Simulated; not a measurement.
# Cd2Cr4O8, PBE +U: a self-consistent calculation at fixed positions

Program: an electronic-structure code (development build), plane waves with its own PAW datasets. The cell is strained, with displaced atoms. It was generated, and needn't be a real material.

## Input

Lengths are in Å, energies in eV and positions fractional. Keys for the starting density, mixing and convergence are left out.

```yaml
crystal:
  lattice:
    - [-0.036891, 4.323383, 4.324299]
    - [4.284238, -0.006751, 4.294159]
    - [4.281173, 4.290178, -0.003685]
  atoms:
    - { symbol: Cd, position: [0.986696, 0.99485, 0.022899] }
    - { symbol: Cd, position: [0.26455, 0.219006, 0.261096] }
    - { symbol: Cr, position: [0.63333, 0.595357, 0.644694], spin: 3.0 }
    - { symbol: Cr, position: [0.139762, 0.609522, 0.651883], spin: 3.0 }
    - { symbol: Cr, position: [0.626593, 0.596645, 0.136769], spin: -3.0 }
    - { symbol: Cr, position: [0.614048, 0.121408, 0.622486], spin: -3.0 }
    - { symbol: O, position: [0.386851, 0.3724, 0.395051] }
    - { symbol: O, position: [0.414421, 0.862015, 0.871745] }
    - { symbol: O, position: [0.387396, 0.409274, 0.856367] }
    - { symbol: O, position: [0.845859, 0.420157, 0.838993] }
    - { symbol: O, position: [0.852561, 0.360198, 0.372923] }
    - { symbol: O, position: [0.846604, 0.88095, 0.858697] }
    - { symbol: O, position: [0.346387, 0.861911, 0.400393] }
    - { symbol: O, position: [0.878357, 0.877921, 0.409858] }
kpoints:
  mp_grid: { grid: [4, 4, 4], shift: [0.0, 0.5, 0.5] }
magnetization:
  spin_polarized: true
scf:
  occupations: { method: fermi_dirac }
hamiltonian:
  pseudopotentials: { kind: paw }
  xc: pbe
  hubbard:
    projectors: all-electron-ortho-atomic
    sites: [{ species: Cr, l: d, u_eff: 4.2 }]
basis:
  ecutwfc: 420
```

## Result

- Free energy: -34550.5080 eV per cell, -2467.8934 eV per atom (its zero depends on the PAW datasets)
- Energy extrapolated to zero smearing: -34550.5080 eV per cell
- Valence electrons: 144
- k-points at the start of the run: 32
- Spin: collinear
- Total spin moment of the cell: about 0.0 μB

Electrons near each atom are the smooth valence density's integral over a sphere (radii in Å: Cd 1.40, Cr 1.40, O 0.95). The spheres may overlap, only waves up to 11 Å⁻¹ are summed, and the values aren't ionic charges. The spin moments are the program's own, from other spheres that don't overlap.

| Atom | Electrons | Spin moment, μB |
|---|---|---|
| Cd 1 | 19.18 | 0.00 |
| Cd 2 | 19.64 | 0.00 |
| Cr 3 | 14.01 | 2.24 |
| Cr 4 | 13.57 | 2.48 |
| Cr 5 | 13.51 | -2.52 |
| Cr 6 | 13.82 | -2.46 |
| O 7 | 5.77 | 0.01 |
| O 8 | 5.71 | 0.01 |
| O 9 | 5.80 | 0.00 |
| O 10 | 5.81 | 0.01 |
| O 11 | 5.73 | 0.00 |
| O 12 | 5.70 | 0.01 |
| O 13 | 5.82 | 0.01 |
| O 14 | 5.74 | -0.02 |

Long-wave Fourier components of the smooth valence density, as the integral over the cell of the density times exp(-iG·r), in electrons:

| h k l | d, Å | Re | Im |
|---|---|---|---|
| 1 0 0 | 5.012 | -4.66 | 3.00 |
| 0 1 0 | 4.966 | -1.17 | -1.28 |
| 0 0 1 | 4.961 | -2.80 | 2.38 |
| 1 1 1 | 4.955 | -3.06 | -3.47 |
| 1 1 0 | 4.311 | 4.80 | 0.54 |
| 1 0 1 | 4.310 | -1.11 | 0.97 |
| 0 1 1 | 4.301 | -5.01 | -3.68 |
| 1 -1 0 | 3.059 | 27.0 | -5.85 |
| 2 1 1 | 3.057 | 27.9 | 4.75 |
| 1 0 -1 | 3.057 | 27.0 | 5.18 |
| 0 1 -1 | 3.039 | 26.9 | 11.2 |
| 1 2 1 | 3.033 | 26.1 | -0.09 |
| 1 1 2 | 3.030 | 26.9 | 0.33 |
| 2 0 1 | 2.611 | 27.6 | 19.2 |

This state isn't known to be the ground state.
